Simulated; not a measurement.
# Na2Au2O4, PBE: a self-consistent calculation at fixed positions

Program: an electronic-structure code (development build), plane waves with its own PAW datasets. The cell is strained, with displaced atoms. It was generated, and needn't be a real material.

## Input

Lengths are in Å, energies in eV and positions fractional. Keys for the starting density, mixing and convergence are left out.

```yaml
crystal:
  lattice:
    - [3.902823, 0.001925, -0.019891]
    - [1.948602, -5.818386, 0.006002]
    - [0.029027, 0.015944, -5.565673]
  atoms:
    - { symbol: Na, position: [0.339351, 0.380634, 0.763231] }
    - { symbol: Na, position: [0.682603, 0.623693, 0.238704] }
    - { symbol: Au, position: [0.036798, 0.011698, 0.766706] }
    - { symbol: Au, position: [0.048057, 0.972364, 0.261218] }
    - { symbol: O, position: [0.088808, 0.784703, 0.997396] }
    - { symbol: O, position: [0.888916, 0.236323, 0.497673] }
    - { symbol: O, position: [0.889757, 0.238962, 0.981813] }
    - { symbol: O, position: [0.098996, 0.789988, 0.494206] }
kpoints:
  mp_grid: { grid: [5, 3, 3], shift: [0.0, 0.5, 0.5] }
magnetization:
  spin_polarized: false
scf:
  occupations: { method: fermi_dirac, width: 0.0747 }
  lower_state_search: "off"
hamiltonian:
  pseudopotentials: { kind: paw }
  xc: pbe
basis:
  ecutwfc: 420
```

## Result

- Free energy: -31533.4515 eV per cell, -3941.6814 eV per atom (its zero depends on the PAW datasets)
- Energy extrapolated to zero smearing: -31533.4515 eV per cell
- Valence electrons: 80
- k-points at the start of the run: 23
- Spin: not polarised

Electrons near each atom are the smooth valence density's integral over a sphere (radii in Å: Na 1.40, Au 1.40, O 0.95). The spheres may overlap, only waves up to 11 Å⁻¹ are summed, and the values aren't ionic charges.

| Atom | Electrons |
|---|---|
| Na 1 | 8.29 |
| Na 2 | 8.27 |
| Au 3 | 18.93 |
| Au 4 | 19.08 |
| O 5 | 5.85 |
| O 6 | 5.65 |
| O 7 | 5.78 |
| O 8 | 5.95 |

Long-wave Fourier components of the smooth valence density, as its integral over the cell times exp(-iG·r), in electrons:

| h k l | d, Å | Re | Im |
|---|---|---|---|
| 0 1 0 | 5.819 | 24.3 | 1.39 |
| 0 0 1 | 5.565 | 1.74 | 0.41 |
| 0 1 -1 | 4.033 | -14.8 | -0.26 |
| 0 1 1 | 4.011 | 13.6 | -0.28 |
| 1 0 0 | 3.701 | 35.0 | -5.77 |
| 1 1 0 | 3.699 | 36.5 | -5.85 |
| 1 0 1 | 3.099 | 10.7 | -0.20 |
| 1 1 1 | 3.092 | -10.8 | 0.91 |
| 1 1 -1 | 3.069 | 10.2 | -0.73 |
| 1 0 -1 | 3.066 | -10.5 | 0.49 |
| 0 2 0 | 2.910 | 5.70 | 4.84 |
| 0 0 2 | 2.783 | -17.1 | 5.50 |
| 1 -1 0 | 2.753 | 24.2 | -8.25 |
| 1 2 0 | 2.750 | 21.8 | -3.49 |

This state isn't known to be the ground state.
